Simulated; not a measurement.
# Al2Ag2Te4, PBE with spin-orbit coupling: a self-consistent calculation at fixed positions

Program: an electronic-structure code (development build), plane waves with its own PAW datasets. The cell matches entry 1509169 of the Crystallography Open Database, at 1.047 times its volume per atom.

## Input

Lengths are in Å, energies in eV and positions fractional. Keys for the starting density, mixing and convergence are left out.

```yaml
crystal:
  lattice:
    - [-3.19635908, 3.19635908, 6.0058653]
    - [3.19635908, -3.19635908, 6.0058653]
    - [3.19635908, 3.19635908, -6.0058653]
  atoms:
    - { symbol: Al, position: [0.5, 0.5, 0.0] }
    - { symbol: Al, position: [0.25, 0.75, 0.5] }
    - { symbol: Ag, position: [0.0, 0.0, 0.0] }
    - { symbol: Ag, position: [0.75, 0.25, 0.5] }
    - { symbol: Te, position: [0.375, 0.385, 0.51] }
    - { symbol: Te, position: [0.615, 0.125, 0.99] }
    - { symbol: Te, position: [0.875, 0.865, 0.49] }
    - { symbol: Te, position: [0.135, 0.625, 0.01] }
kpoints:
  mp_grid: { grid: [3, 3, 4], shift: [0.0, 0.0, 0.0] }
magnetization:
  noncollinear: true
  spin_orbit: true
scf:
  occupations: { method: fermi_dirac }
hamiltonian:
  pseudopotentials: { kind: paw_fr }
  xc: pbe
basis:
  ecutwfc: 420
```

## Result

- Free energy: -44194.2436 eV per cell, -5524.2805 eV per atom (its zero depends on the PAW datasets)
- Energy extrapolated to zero smearing: -44194.2429 eV per cell
- Valence electrons: 108
- k-points at the start of the run: 14
- Spin: spinor wavefunctions, with every site's spin moment under 0.01 μB

Electrons near each atom are the smooth valence density's integral over a sphere (radii in Å: Al 1.40, Ag 1.40, Te 1.40). The spheres may overlap, only waves up to 11 Å⁻¹ are summed, and the values aren't ionic charges.

| Atom | Electrons |
|---|---|
| Al 1 | 1.99 |
| Al 2 | 1.99 |
| Ag 3 | 18.09 |
| Ag 4 | 18.09 |
| Te 5 | 14.21 |
| Te 6 | 14.21 |
| Te 7 | 14.21 |
| Te 8 | 14.21 |

Long-wave Fourier components of the smooth valence density, as its integral over the cell times exp(-iG·r), in electrons:

| h k l | d, Å | Re | Im |
|---|---|---|---|
| 0 1 0 | 5.643 | 13.7 | -13.7 |
| 0 1 -1 | 5.643 | 13.7 | 13.7 |
| 1 0 0 | 5.643 | 13.7 | 13.7 |
| 1 0 -1 | 5.643 | 13.7 | -13.7 |
| 2 0 -1 | 3.612 | 30.1 | -43.3 |
| 0 2 -1 | 3.612 | 30.1 | -43.3 |
| 1 1 -2 | 3.612 | 30.1 | 43.3 |
| 1 1 0 | 3.612 | 30.1 | 43.3 |
| 2 1 -2 | 3.393 | 14.0 | 14.0 |
| 1 2 -2 | 3.393 | 14.0 | -14.0 |
| 1 2 -1 | 3.393 | 14.0 | 14.0 |
| 2 1 -1 | 3.393 | 14.0 | -14.0 |
| 1 -1 -1 | 3.196 | -11.9 | 0.00 |
| 1 -1 1 | 3.196 | -11.9 | 0.00 |

This state isn't known to be the ground state.
